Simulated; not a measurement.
# NPr3In, r2SCAN: a self-consistent calculation at fixed positions

Program: an electronic-structure code (development build), plane waves with its own PAW datasets. The cell is a known structure type with other elements put in, then strained and with its atoms displaced. It was generated, and needn't be a real material.

## Input

Lengths are in Å, energies in eV and positions fractional. Keys for the starting density, mixing and convergence are left out.

```yaml
crystal:
  lattice:
    - [5.1141, -0.052401, -0.001773]
    - [-0.052401, 5.042958, 0.017512]
    - [-0.001773, 0.017512, 4.935009]
  atoms:
    - { symbol: "N", position: [0.467286, 0.512233, 0.550517] }
    - { symbol: Pr, position: [0.48666, 0.457809, 0.052403] }
    - { symbol: Pr, position: [0.006163, 0.5302, 0.498393] }
    - { symbol: Pr, position: [0.498752, 0.064085, 0.548819] }
    - { symbol: In, position: [0.974285, 0.979052, 0.007619] }
kpoints:
  mp_grid: { grid: [4, 4, 4], shift: [0.0, 0.0, 0.0] }
magnetization:
  spin_polarized: false
scf:
  occupations: { method: fermi_dirac }
  lower_state_search: standard
hamiltonian:
  pseudopotentials: { kind: paw }
  xc: r2scan
basis:
  ecutwfc: 500
```

## Result

- Free energy: -26843.3078 eV per cell, -5368.6616 eV per atom (its zero depends on the PAW datasets)
- Energy extrapolated to zero smearing: -26842.9403 eV per cell
- Valence electrons: 57
- k-points at the start of the run: 36
- Spin: not polarised

Electrons near each atom are the smooth valence density's integral over a sphere (radii in Å: N 1.02, Pr 1.40, In 1.40). The spheres may overlap, only waves up to 11 Å⁻¹ are summed, and the values aren't ionic charges.

| Atom | Electrons |
|---|---|
| N 1 | 4.86 |
| Pr 2 | 10.50 |
| Pr 3 | 10.45 |
| Pr 4 | 10.53 |
| In 5 | 11.50 |

Long-wave Fourier components of the smooth valence density, as its integral over the cell times exp(-iG·r), in electrons:

| h k l | d, Å | Re | Im |
|---|---|---|---|
| 1 0 0 | 5.113 | -3.22 | -0.43 |
| 0 1 0 | 5.042 | -3.49 | -2.65 |
| 0 0 1 | 4.935 | -2.94 | 0.58 |
| 1 -1 0 | 3.628 | 6.16 | -3.79 |
| 1 1 0 | 3.554 | 5.66 | 9.60 |
| 1 0 -1 | 3.552 | 5.30 | 3.46 |
| 1 0 1 | 3.550 | 5.58 | 0.44 |
| 0 1 1 | 3.539 | 6.97 | 2.95 |
| 0 1 -1 | 3.514 | 6.55 | -1.97 |
| 1 -1 -1 | 2.931 | 19.2 | 3.74 |
| 1 -1 1 | 2.915 | 19.1 | -1.21 |
| 1 1 1 | 2.890 | 18.1 | -2.07 |
| 1 1 -1 | 2.878 | 18.1 | 2.53 |
| 2 0 0 | 2.557 | 21.7 | 3.71 |

This state isn't known to be the ground state.
